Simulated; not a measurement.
# Sr15S16, PBE: a self-consistent calculation at fixed positions

Program: an electronic-structure code (development build), plane waves with its own PAW datasets. The cell is a crystal's, with a point defect. It was generated, and needn't be a real material.

## Input

Lengths are in Å, energies in eV and positions fractional. Keys for the starting density, mixing and convergence are left out.

```yaml
crystal:
  lattice:
    - [-6.0837258, 6.0837258, 6.0837258]
    - [6.0837258, -6.0837258, 6.0837258]
    - [6.0837258, 6.0837258, -6.0837258]
  atoms:
    - { symbol: Sr, position: [0.0, 0.25, 0.75] }
    - { symbol: Sr, position: [0.0, 0.5, 0.5] }
    - { symbol: Sr, position: [0.0, 0.75, 0.25] }
    - { symbol: Sr, position: [0.25, 0.0, 0.75] }
    - { symbol: Sr, position: [0.25, 0.25, 0.5] }
    - { symbol: Sr, position: [0.25, 0.5, 0.25] }
    - { symbol: Sr, position: [0.25, 0.75, 0.0] }
    - { symbol: Sr, position: [0.5, 0.0, 0.5] }
    - { symbol: Sr, position: [0.5, 0.25, 0.25] }
    - { symbol: Sr, position: [0.5, 0.5, 0.0] }
    - { symbol: Sr, position: [0.5, 0.75, 0.75] }
    - { symbol: Sr, position: [0.75, 0.0, 0.25] }
    - { symbol: Sr, position: [0.75, 0.25, 0.0] }
    - { symbol: Sr, position: [0.75, 0.5, 0.75] }
    - { symbol: Sr, position: [0.75, 0.75, 0.5] }
    - { symbol: S, position: [0.5, 0.5, 0.5] }
    - { symbol: S, position: [0.5, 0.75, 0.25] }
    - { symbol: S, position: [0.5, 0.0, 0.0] }
    - { symbol: S, position: [0.5, 0.25, 0.75] }
    - { symbol: S, position: [0.75, 0.5, 0.25] }
    - { symbol: S, position: [0.75, 0.75, 0.0], spin: 0.333 }
    - { symbol: S, position: [0.75, 0.0, 0.75], spin: 0.333 }
    - { symbol: S, position: [0.75, 0.25, 0.5] }
    - { symbol: S, position: [0.0, 0.5, 0.0] }
    - { symbol: S, position: [0.0, 0.75, 0.75], spin: 0.333 }
    - { symbol: S, position: [0.0, 0.0, 0.5] }
    - { symbol: S, position: [0.0, 0.25, 0.25], spin: 0.333 }
    - { symbol: S, position: [0.25, 0.5, 0.75] }
    - { symbol: S, position: [0.25, 0.75, 0.5] }
    - { symbol: S, position: [0.25, 0.0, 0.25], spin: 0.333 }
    - { symbol: S, position: [0.25, 0.25, 0.0], spin: 0.333 }
kpoints:
  mp_grid: { grid: [2, 2, 2], shift: [0.5, 0.5, 0.5] }
magnetization:
  spin_polarized: true
scf:
  occupations: { method: fermi_dirac, width: 0.0691 }
hamiltonian:
  pseudopotentials: { kind: paw }
  xc: pbe
basis:
  ecutwfc: 420
```

## Result

- Free energy: -67658.1729 eV per cell, -2182.5217 eV per atom (its zero depends on the PAW datasets)
- Energy extrapolated to zero smearing: -67658.0675 eV per cell
- Valence electrons: 246
- k-points at the start of the run: 2
- Spin: collinear

Electrons near each atom are the smooth valence density's integral over a sphere (radii in Å: Sr 1.40, S 1.32). The spheres may overlap, only waves up to 11 Å⁻¹ are summed, and the values aren't ionic charges. The spin moments are the program's own, from other spheres that don't overlap.

| Atom | Electrons | Spin moment, μB |
|---|---|---|
| Sr 1 | 8.02 | 0.00 |
| Sr 2 | 8.03 | 0.01 |
| Sr 3 | 8.02 | 0.00 |
| Sr 4 | 8.02 | 0.00 |
| Sr 5 | 8.02 | 0.00 |
| Sr 6 | 8.02 | 0.00 |
| Sr 7 | 8.02 | 0.00 |
| Sr 8 | 8.03 | 0.01 |
| Sr 9 | 8.02 | 0.00 |
| Sr 10 | 8.03 | 0.01 |
| Sr 11 | 8.02 | 0.00 |
| Sr 12 | 8.02 | 0.00 |
| Sr 13 | 8.02 | 0.00 |
| Sr 14 | 8.02 | 0.00 |
| Sr 15 | 8.02 | 0.00 |
| S 16 | 5.34 | 0.01 |
| S 17 | 5.34 | 0.02 |
| S 18 | 5.34 | 0.01 |
| S 19 | 5.34 | 0.02 |
| S 20 | 5.34 | 0.02 |
| S 21 | 5.25 | 0.15 |
| S 22 | 5.25 | 0.15 |
| S 23 | 5.34 | 0.02 |
| S 24 | 5.34 | 0.01 |
| S 25 | 5.25 | 0.15 |
| S 26 | 5.34 | 0.01 |
| S 27 | 5.25 | 0.15 |
| S 28 | 5.34 | 0.02 |
| S 29 | 5.34 | 0.02 |
| S 30 | 5.25 | 0.15 |
| S 31 | 5.25 | 0.15 |

Long-wave Fourier components of the smooth valence density, as its integral over the cell times exp(-iG·r), in electrons:

| h k l | d, Å | Re | Im |
|---|---|---|---|
| 0 0 1 | 8.604 | -8.70 | 0.00 |
| 0 1 0 | 8.604 | -8.70 | 0.00 |
| 0 1 -1 | 8.604 | -8.70 | 0.00 |
| 1 0 0 | 8.604 | -8.70 | 0.00 |
| 1 0 -1 | 8.604 | -8.70 | 0.00 |
| 1 -1 0 | 8.604 | -8.70 | 0.00 |
| 1 1 -1 | 6.084 | -7.75 | 0.00 |
| 1 -1 1 | 6.084 | -7.75 | 0.00 |
| 1 -1 -1 | 6.084 | -7.75 | 0.00 |
| 0 1 1 | 4.967 | -7.02 | 0.00 |
| 0 1 -2 | 4.967 | -7.02 | 0.00 |
| 0 2 -1 | 4.967 | -7.02 | 0.00 |
| 1 0 1 | 4.967 | -7.02 | 0.00 |
| 1 0 -2 | 4.967 | -7.02 | 0.00 |

This state isn't known to be the ground state.
